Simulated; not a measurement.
# O2, r2SCAN: a self-consistent calculation at fixed positions

Program: an electronic-structure code (development build), plane waves with its own PAW datasets. The system is an isolated atom, molecule or cluster in a periodic box.

## Input

Lengths are in Å, energies in eV and positions fractional. Keys for the starting density, mixing and convergence are left out.

```yaml
crystal:
  lattice:
    - [10.857531, 0.0, 0.0]
    - [0.0, 10.214985, 0.0]
    - [0.0, 0.0, 11.706388]
  atoms:
    - { symbol: O, position: [0.990425, 0.684467, 0.037652] }
    - { symbol: O, position: [0.142704, 0.641078, 0.083484] }
kpoints:
  mp_grid: { grid: [1, 1, 1], shift: [0.0, 0.0, 0.0] }
magnetization:
  spin_polarized: false
scf:
  occupations: { method: fermi_dirac }
  lower_state_search: "off"
hamiltonian:
  pseudopotentials: { kind: paw }
  xc: r2scan
basis:
  ecutwfc: 500
```

## Result

- Free energy: -1126.2674 eV per cell, -563.1337 eV per atom (its zero depends on the PAW datasets)
- Energy extrapolated to zero smearing: -1126.1288 eV per cell
- Valence electrons: 12
- k-points at the start of the run: 1
- Spin: not polarised

Electrons near each atom are the smooth valence density's integral over a sphere (radii in Å: O 0.95). The spheres may overlap, only waves up to 11 Å⁻¹ are summed, and the values aren't ionic charges.

| Atom | Electrons |
|---|---|
| O 1 | 5.07 |
| O 2 | 5.07 |

Long-wave Fourier components of the smooth valence density, as its integral over the cell times exp(-iG·r), in electrons:

| h k l | d, Å | Re | Im |
|---|---|---|---|
| 0 0 1 | 11.706 | 10.7 | -4.30 |
| 1 0 0 | 10.857 | 9.47 | -4.21 |
| 0 1 0 | 10.215 | -5.98 | 9.81 |
| 1 0 1 | 7.961 | 6.46 | -6.64 |
| 1 0 -1 | 7.961 | 10.7 | -0.40 |
| 0 1 1 | 7.697 | -1.88 | 11.1 |
| 0 1 -1 | 7.697 | -8.70 | 6.51 |
| 1 1 0 | 7.440 | -1.37 | 10.5 |
| 1 -1 0 | 7.440 | -7.60 | -5.25 |
| 1 1 1 | 6.279 | 2.41 | 9.42 |
| 1 1 -1 | 6.279 | -5.26 | 9.39 |
| 1 -1 1 | 6.279 | -7.82 | -1.78 |
| 1 -1 -1 | 6.279 | -5.42 | -8.17 |
| 0 0 2 | 5.853 | 7.52 | -7.16 |

This state isn't known to be the ground state.
